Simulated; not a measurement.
# O8Tb2V2, PBE: a self-consistent calculation at fixed positions

Program: an electronic-structure code (development build), plane waves with its own PAW datasets. The cell matches entry 1527823 of the Crystallography Open Database, at 1.024 times its volume per atom.

## Input

Lengths are in Å, energies in eV and positions fractional. Keys for the starting density, mixing and convergence are left out.

```yaml
crystal:
  lattice:
    - [-3.602809, 3.602809, 3.179542]
    - [3.602809, -3.602809, 3.179542]
    - [3.602809, 3.602809, -3.179542]
  atoms:
    - { symbol: O, position: [0.54, 0.35, 0.19] }
    - { symbol: O, position: [0.1, 0.41, 0.31] }
    - { symbol: O, position: [0.16, 0.35, 0.81] }
    - { symbol: O, position: [0.1, 0.79, 0.69] }
    - { symbol: O, position: [0.21, 0.9, 0.31] }
    - { symbol: O, position: [0.65, 0.46, 0.81] }
    - { symbol: O, position: [0.59, 0.9, 0.69] }
    - { symbol: O, position: [0.65, 0.84, 0.19] }
    - { symbol: Tb, position: [0.0, 0.0, 0.0] }
    - { symbol: Tb, position: [0.75, 0.25, 0.5] }
    - { symbol: V, position: [0.5, 0.5, 0.0] }
    - { symbol: V, position: [0.25, 0.75, 0.5] }
kpoints:
  mp_grid: { grid: [4, 4, 4], shift: [0.0, 0.0, 0.0] }
magnetization:
  spin_polarized: false
scf:
  occupations: { method: fermi_dirac }
  lower_state_search: "off"
hamiltonian:
  pseudopotentials: { kind: paw }
  xc: pbe
basis:
  ecutwfc: 420
```

## Result

- Free energy: -30255.2078 eV per cell, -2521.2673 eV per atom (its zero depends on the PAW datasets)
- Energy extrapolated to zero smearing: -30254.3301 eV per cell
- Valence electrons: 112
- k-points at the start of the run: 13
- Spin: not polarised

Electrons near each atom are the smooth valence density's integral over a sphere (radii in Å: O 0.95, Tb 1.40, V 1.40). The spheres may overlap, only waves up to 11 Å⁻¹ are summed, and the values aren't ionic charges.

| Atom | Electrons |
|---|---|
| O 1 | 5.76 |
| O 2 | 5.76 |
| O 3 | 5.76 |
| O 4 | 5.76 |
| O 5 | 5.76 |
| O 6 | 5.76 |
| O 7 | 5.76 |
| O 8 | 5.76 |
| Tb 9 | 16.75 |
| Tb 10 | 16.75 |
| V 11 | 15.50 |
| V 12 | 15.50 |

Long-wave Fourier components of the smooth valence density, as its integral over the cell times exp(-iG·r), in electrons:

| h k l | d, Å | Re | Im |
|---|---|---|---|
| 0 1 0 | 4.768 | 1.36 | -1.36 |
| 0 1 -1 | 4.768 | 1.36 | 1.36 |
| 1 0 0 | 4.768 | 1.36 | 1.36 |
| 1 0 -1 | 4.768 | 1.36 | -1.36 |
| 1 -1 1 | 3.603 | 49.7 | 0.00 |
| 1 -1 -1 | 3.603 | 49.7 | 0.00 |
| 0 1 1 | 2.874 | -2.65 | -2.65 |
| 0 1 -2 | 2.874 | -2.65 | 2.65 |
| 1 0 1 | 2.874 | -2.65 | 2.65 |
| 1 0 -2 | 2.874 | -2.65 | -2.65 |
| 1 -2 0 | 2.874 | -2.65 | 2.65 |
| 1 -2 1 | 2.874 | -2.65 | -2.65 |
| 2 -1 0 | 2.874 | -2.65 | 2.65 |
| 2 -1 -1 | 2.874 | -2.65 | -2.65 |

This state isn't known to be the ground state.
